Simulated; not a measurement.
# Co2F6, LDA with spin-orbit coupling: a self-consistent calculation at fixed positions

Program: an electronic-structure code (development build), plane waves with its own PAW datasets. The cell matches entry 2310597 of the Crystallography Open Database, at 0.978 times its volume per atom.

## Input

Lengths are in Å, energies in eV and positions fractional. Keys for the starting density, mixing and convergence are left out.

```yaml
crystal:
  lattice:
    - [5.239448, 0.0, 0.0]
    - [-2.383537, 4.39268, 0.0]
    - [-2.383537, 1.549662, 4.110252]
  atoms:
    - { symbol: Co, position: [0.0, 0.0, 0.0], spin: 3, spin_axis: [-0.47693, 0.31008, 0.82243] }
    - { symbol: Co, position: [0.5, 0.5, 0.5], spin: -3, spin_axis: [-0.47693, 0.31008, 0.82243] }
    - { symbol: F, position: [0.75, 0.65, 0.25] }
    - { symbol: F, position: [0.75, 0.85, 0.65] }
    - { symbol: F, position: [0.75, 0.25, 0.85] }
    - { symbol: F, position: [0.25, 0.35, 0.75] }
    - { symbol: F, position: [0.25, 0.15, 0.35] }
    - { symbol: F, position: [0.25, 0.75, 0.15] }
kpoints:
  mp_grid: { grid: [4, 5, 5], shift: [0.5, 0.5, 0.5] }
magnetization:
  noncollinear: true
  spin_orbit: true
scf:
  occupations: { method: gaussian, width: 0.0345 }
hamiltonian:
  pseudopotentials: { kind: paw_fr }
  xc: lda
basis:
  ecutwfc: 420
```

## Result

- Free energy: -14885.3164 eV per cell, -1860.6646 eV per atom (its zero depends on the PAW datasets)
- Energy extrapolated to zero smearing: -14885.3140 eV per cell
- Valence electrons: 76
- k-points at the start of the run: 50
- Spin: spinor wavefunctions
- Total spin moment of the cell: about (-0.5, 3.1, -3.1) μB

Electrons near each atom are the smooth valence density's integral over a sphere (radii in Å: Co 1.39, F 0.96). The spheres may overlap, only waves up to 11 Å⁻¹ are summed, and the values aren't ionic charges. The spin moments are the program's own, under a smooth weight round each atom that overlaps its neighbours', so an atom can show some of a neighbour's spin and they needn't add up to the total.

| Atom | Electrons | Spin moment (x, y, z), μB |
|---|---|---|
| Co 1 | 17.60 | -1.18, 2.29, -0.01 |
| Co 2 | 17.60 | 0.77, 0.23, -2.45 |
| F 3 | 6.69 | -0.04, 0.23, -0.22 |
| F 4 | 6.69 | -0.04, 0.23, -0.22 |
| F 5 | 6.69 | -0.04, 0.22, -0.22 |
| F 6 | 6.69 | -0.04, 0.23, -0.22 |
| F 7 | 6.69 | -0.04, 0.23, -0.22 |
| F 8 | 6.69 | -0.04, 0.22, -0.22 |

Long-wave Fourier components of the smooth valence density, as its integral over the cell times exp(-iG·r), in electrons:

| h k l | d, Å | Re | Im |
|---|---|---|---|
| 1 -1 0 | 3.613 | 33.8 | 0.00 |
| 1 0 -1 | 3.613 | 33.8 | 0.00 |
| 0 1 1 | 3.613 | 33.8 | 0.00 |
| 1 1 0 | 2.614 | 16.7 | 0.00 |
| 1 0 1 | 2.614 | 16.7 | 0.00 |
| 2 -1 -1 | 2.614 | 16.7 | 0.00 |
| 0 1 -1 | 2.499 | 9.62 | 0.00 |
| 1 -2 -1 | 2.499 | 9.62 | 0.00 |
| 1 -1 -2 | 2.499 | 9.62 | 0.00 |
| 2 0 0 | 2.187 | -5.50 | 0.00 |
| 1 1 -1 | 2.170 | 18.2 | 0.00 |
| 1 -1 1 | 2.170 | -18.2 | 0.00 |
| 0 2 1 | 2.170 | -18.2 | 0.00 |
| 0 1 2 | 2.170 | 18.2 | 0.00 |

This state isn't known to be the ground state.
